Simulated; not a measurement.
# Cs2Cl4Ag2, PBEsol with spin-orbit coupling: a self-consistent calculation at fixed positions

Program: an electronic-structure code (development build), plane waves with its own PAW datasets. The cell is strained, with displaced atoms. It was generated, and needn't be a real material.

## Input

Lengths are in Å, energies in eV and positions fractional. Keys for the starting density, mixing and convergence are left out.

```yaml
crystal:
  lattice:
    - [4.321201, -0.054266, -0.023118]
    - [2.279708, -9.395173, -0.035511]
    - [0.030049, -0.014185, -5.555762]
  atoms:
    - { symbol: Cs, position: [0.604795, 0.828746, 0.730208] }
    - { symbol: Cs, position: [0.433116, 0.163533, 0.269755] }
    - { symbol: Cl, position: [0.202498, 0.574565, 0.743031] }
    - { symbol: Cl, position: [0.768399, 0.434558, 0.248098] }
    - { symbol: Ag, position: [0.80414, 0.39535, 0.773646] }
    - { symbol: Ag, position: [0.218798, 0.611044, 0.233549] }
    - { symbol: Cl, position: [0.932604, 0.1324, 0.750975] }
    - { symbol: Cl, position: [0.046019, 0.854462, 0.252256] }
kpoints:
  mp_grid: { grid: [4, 2, 3], shift: [0.5, 0.0, 0.0] }
magnetization:
  noncollinear: true
  spin_orbit: true
scf:
  occupations: { method: fermi_dirac, width: 0.0819 }
hamiltonian:
  pseudopotentials: { kind: paw_fr }
  xc: pbesol
total_charge: -2
basis:
  ecutwfc: 420
```

## Result

- Free energy: -30463.2082 eV per cell, -3807.9010 eV per atom (its zero depends on the PAW datasets)
- Energy extrapolated to zero smearing: -30463.1609 eV per cell
- Valence electrons: 86
- k-points at the start of the run: 12
- Spin: spinor wavefunctions, with every site's spin moment under 0.01 μB

Electrons near each atom are the smooth valence density's integral over a sphere (radii in Å: Cs 1.40, Cl 1.28, Ag 1.40). The spheres may overlap, only waves up to 11 Å⁻¹ are summed, and the values aren't ionic charges.

| Atom | Electrons |
|---|---|
| Cs 1 | 6.77 |
| Cs 2 | 6.76 |
| Cl 3 | 6.27 |
| Cl 4 | 6.26 |
| Ag 5 | 18.10 |
| Ag 6 | 18.18 |
| Cl 7 | 6.28 |
| Cl 8 | 6.34 |

Long-wave Fourier components of the smooth valence density, as its integral over the cell times exp(-iG·r), in electrons:

| h k l | d, Å | Re | Im |
|---|---|---|---|
| 0 1 0 | 9.366 | -24.0 | 1.42 |
| 0 0 1 | 5.556 | 2.40 | -0.01 |
| 0 1 1 | 4.788 | 10.3 | -0.72 |
| 0 1 -1 | 4.768 | -17.7 | -0.52 |
| 0 2 0 | 4.683 | 6.15 | -1.04 |
| 1 1 0 | 4.233 | 14.5 | 0.78 |
| 1 0 0 | 4.186 | 11.0 | 1.25 |
| 1 2 0 | 3.595 | -28.8 | 2.88 |
| 0 2 1 | 3.589 | -17.8 | 1.78 |
| 0 2 -1 | 3.572 | 20.2 | -0.35 |
| 1 -1 0 | 3.511 | -24.7 | 0.62 |
| 1 1 1 | 3.386 | 26.5 | -3.73 |
| 1 0 1 | 3.358 | -22.9 | 3.52 |
| 1 1 -1 | 3.348 | -22.2 | 1.67 |

This state isn't known to be the ground state.
